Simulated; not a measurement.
# YRu2Ge2, PBE: a self-consistent calculation at fixed positions

Program: an electronic-structure code (development build), plane waves with its own PAW datasets. The cell is a crystal's, with a point defect. It was generated, and needn't be a real material.

## Input

Lengths are in Å, energies in eV and positions fractional. Keys for the starting density, mixing and convergence are left out.

```yaml
crystal:
  lattice:
    - [-0.000577, 4.217926, 0.003323]
    - [4.221202, -0.000577, 0.000511]
    - [2.109717, 2.104806, -4.922722]
  atoms:
    - { symbol: "Y", position: [0.03337, 0.015344, 0.964743] }
    - { symbol: Ru, position: [0.761996, 0.242949, 0.470862] }
    - { symbol: Ge, position: [0.213354, 0.751187, 0.504293] }
    - { symbol: Ge, position: [0.404615, 0.408463, 0.245597] }
    - { symbol: Ru, position: [0.628342, 0.684742, 0.761611] }
kpoints:
  mp_grid: { grid: [5, 5, 4], shift: [0.5, 0.5, 0.5] }
magnetization:
  spin_polarized: false
scf:
  occupations: { method: fermi_dirac, width: 0.0267 }
  lower_state_search: "off"
hamiltonian:
  pseudopotentials: { kind: paw }
  xc: pbe
basis:
  ecutwfc: 420
```

## Result

- Free energy: -24196.0851 eV per cell, -4839.2170 eV per atom (its zero depends on the PAW datasets)
- Energy extrapolated to zero smearing: -24196.0775 eV per cell
- Valence electrons: 71
- k-points at the start of the run: 50
- Spin: not polarised

Electrons near each atom are the smooth valence density's integral over a sphere (radii in Å: Y 1.40, Ru 1.40, Ge 1.40). The spheres may overlap, only waves up to 11 Å⁻¹ are summed, and the values aren't ionic charges.

| Atom | Electrons |
|---|---|
| Y 1 | 8.87 |
| Ru 2 | 15.52 |
| Ge 3 | 13.35 |
| Ge 4 | 13.61 |
| Ru 5 | 15.58 |

Long-wave Fourier components of the smooth valence density, as its integral over the cell times exp(-iG·r), in electrons:

| h k l | d, Å | Re | Im |
|---|---|---|---|
| 0 0 1 | 4.925 | -15.7 | 0.89 |
| 0 1 0 | 3.880 | -6.62 | 3.38 |
| 1 0 0 | 3.880 | -7.23 | 1.90 |
| 0 1 1 | 3.880 | -13.7 | 6.52 |
| 1 0 1 | 3.875 | -9.71 | 0.60 |
| 1 -1 0 | 2.984 | 4.87 | 1.86 |
| 1 1 1 | 2.983 | 3.70 | -11.7 |
| 1 0 -1 | 2.593 | 9.94 | -2.60 |
| 0 1 -1 | 2.592 | 17.5 | -5.65 |
| 0 1 2 | 2.591 | 17.2 | -0.05 |
| 1 0 2 | 2.589 | 15.2 | -1.14 |
| 1 -1 -1 | 2.553 | 23.6 | -0.20 |
| 1 1 0 | 2.553 | 21.0 | 0.99 |
| 1 -1 1 | 2.551 | 19.1 | 1.94 |

This state isn't known to be the ground state.
